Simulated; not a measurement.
# TiWAu2, a composed functional: a self-consistent calculation at fixed positions

Program: an electronic-structure code (development build), plane waves with its own PAW datasets. The cell is a known structure type with other elements put in, then strained and with its atoms displaced. It was generated, and needn't be a real material.

## Input

Lengths are in Å, energies in eV and positions fractional. Keys for the starting density, mixing and convergence are left out.

```yaml
crystal:
  lattice:
    - [0.01621, 3.077602, 3.126855]
    - [3.045459, 0.045927, 3.097137]
    - [3.040109, 3.042535, 0.051277]
  atoms:
    - { symbol: Ti, position: [0.469889, 0.488146, 0.527593] }
    - { symbol: W, position: [0.997108, 0.994144, 0.00593] }
    - { symbol: Au, position: [0.260569, 0.252742, 0.248174] }
    - { symbol: Au, position: [0.771706, 0.7666, 0.747945] }
kpoints:
  mp_grid: { grid: [3, 3, 3], shift: [0, 0, 0] }
magnetization:
  spin_polarized: false
scf:
  occupations: { method: fermi_dirac }
hamiltonian:
  pseudopotentials: { kind: paw }
  xc: { exchange: pbe, correlation: pbe, exx: { coeff: 0.187 } }
basis:
  ecutwfc: 420
```

## Result

The hybrid ran on the mesh above. Its free energy and density were then corrected to a 5×5×5 mesh, by adding the change that a PBE run showed between the two meshes.

- Free energy: -39178.5642 eV per cell, -9794.6410 eV per atom (its zero depends on the PAW datasets)
- Valence electrons: 64
- k-points at the start of the run: 14
- Spin: not polarised

Electrons near each atom are the smooth valence density's integral over a sphere (radii in Å: Ti 1.40, W 1.40, Au 1.40). The spheres may overlap, only waves up to 11 Å⁻¹ are summed, and the values aren't ionic charges.

| Atom | Electrons |
|---|---|
| Ti 1 | 11.39 |
| W 2 | 12.76 |
| Au 3 | 18.49 |
| Au 4 | 18.50 |

Long-wave Fourier components of the smooth valence density, as its integral over the cell times exp(-iG·r), in electrons:

| h k l | d, Å | Re | Im |
|---|---|---|---|
| 1 1 1 | 3.568 | -1.54 | -0.30 |
| 1 0 0 | 3.543 | 1.53 | -1.53 |
| 0 1 0 | 3.498 | 1.59 | -0.37 |
| 0 0 1 | 3.490 | 0.52 | 1.11 |
| 1 1 0 | 3.086 | -8.81 | 6.30 |
| 1 0 1 | 3.036 | -8.77 | 2.10 |
| 0 1 1 | 3.035 | -8.86 | 0.42 |
| 2 1 1 | 2.193 | 25.3 | -2.38 |
| 1 2 1 | 2.171 | 25.2 | -2.22 |
| 1 0 -1 | 2.156 | 25.0 | 0.29 |
| 1 1 2 | 2.150 | 25.2 | -2.68 |
| 1 -1 0 | 2.143 | 25.2 | -0.13 |
| 0 1 -1 | 2.136 | 24.9 | 0.45 |
| 2 2 1 | 1.873 | 1.12 | -1.84 |

This state isn't known to be the ground state.
